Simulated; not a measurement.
# Yb3Si7Fe2, PBE: a self-consistent calculation at fixed positions

Program: an electronic-structure code (development build), plane waves with its own PAW datasets. The cell is a known structure type with other elements put in, then strained and with its atoms displaced. It was generated, and needn't be a real material.

## Input

Lengths are in Å, energies in eV and positions fractional. Keys for the starting density, mixing and convergence are left out.

```yaml
crystal:
  lattice:
    - [3.859115, 0.002458, 0.004516]
    - [1.922108, -11.670642, -0.025443]
    - [-0.004525, -0.009158, -3.868925]
  atoms:
    - { symbol: Yb, position: [0.009277, 0.996244, 0.477102] }
    - { symbol: Si, position: [0.223337, 0.55168, 0.509594] }
    - { symbol: Si, position: [0.807569, 0.447257, 0.48184] }
    - { symbol: Si, position: [0.515085, 0.99916, 0.993284] }
    - { symbol: Si, position: [0.095598, 0.824511, 0.99588] }
    - { symbol: Si, position: [0.909445, 0.171664, 0.012129] }
    - { symbol: Fe, position: [0.119239, 0.745485, 0.515117] }
    - { symbol: Fe, position: [0.880801, 0.255208, 0.487518] }
    - { symbol: Yb, position: [0.327374, 0.367694, 0.977936] }
    - { symbol: Yb, position: [0.700895, 0.63349, 0.995742] }
    - { symbol: Si, position: [0.426977, 0.170376, 0.492903] }
    - { symbol: Si, position: [0.603606, 0.830653, 0.48784] }
kpoints:
  mp_grid: { grid: [5, 2, 5], shift: [0.5, 0.5, 0.0] }
magnetization:
  spin_polarized: false
scf:
  occupations: { method: fermi_dirac }
  lower_state_search: "off"
hamiltonian:
  pseudopotentials: { kind: paw }
  xc: pbe
basis:
  ecutwfc: 420
```

## Result

- Free energy: -54801.2607 eV per cell, -4566.7717 eV per atom (its zero depends on the PAW datasets)
- Energy extrapolated to zero smearing: -54801.0735 eV per cell
- Valence electrons: 132
- k-points at the start of the run: 25
- Spin: not polarised

Electrons near each atom are the smooth valence density's integral over a sphere (radii in Å: Yb 1.40, Si 1.40, Fe 1.40). The spheres may overlap, only waves up to 11 Å⁻¹ are summed, and the values aren't ionic charges.

| Atom | Electrons |
|---|---|
| Yb 1 | 22.61 |
| Si 2 | 3.91 |
| Si 3 | 3.92 |
| Si 4 | 3.52 |
| Si 5 | 4.01 |
| Si 6 | 3.94 |
| Fe 7 | 16.89 |
| Fe 8 | 16.84 |
| Yb 9 | 22.25 |
| Yb 10 | 22.25 |
| Si 11 | 3.91 |
| Si 12 | 3.98 |

Long-wave Fourier components of the smooth valence density, as its integral over the cell times exp(-iG·r), in electrons:

| h k l | d, Å | Re | Im |
|---|---|---|---|
| 0 1 0 | 11.672 | -5.27 | 0.70 |
| 0 2 0 | 5.836 | -10.9 | 1.18 |
| 0 3 0 | 3.891 | 43.7 | 0.90 |
| 0 0 1 | 3.869 | -9.35 | 0.27 |
| 1 0 0 | 3.808 | 22.5 | 0.53 |
| 1 1 0 | 3.807 | 18.5 | 1.24 |
| 0 1 1 | 3.678 | -37.8 | -4.83 |
| 0 1 -1 | 3.667 | -36.0 | 4.52 |
| 1 -1 0 | 3.459 | 30.2 | -4.03 |
| 1 2 0 | 3.455 | 29.6 | -3.15 |
| 0 2 1 | 3.232 | 1.11 | -3.91 |
| 0 2 -1 | 3.218 | 4.35 | 1.73 |
| 1 -2 0 | 2.976 | -27.7 | 0.36 |
| 1 3 0 | 2.973 | -25.4 | 2.81 |

This state isn't known to be the ground state.
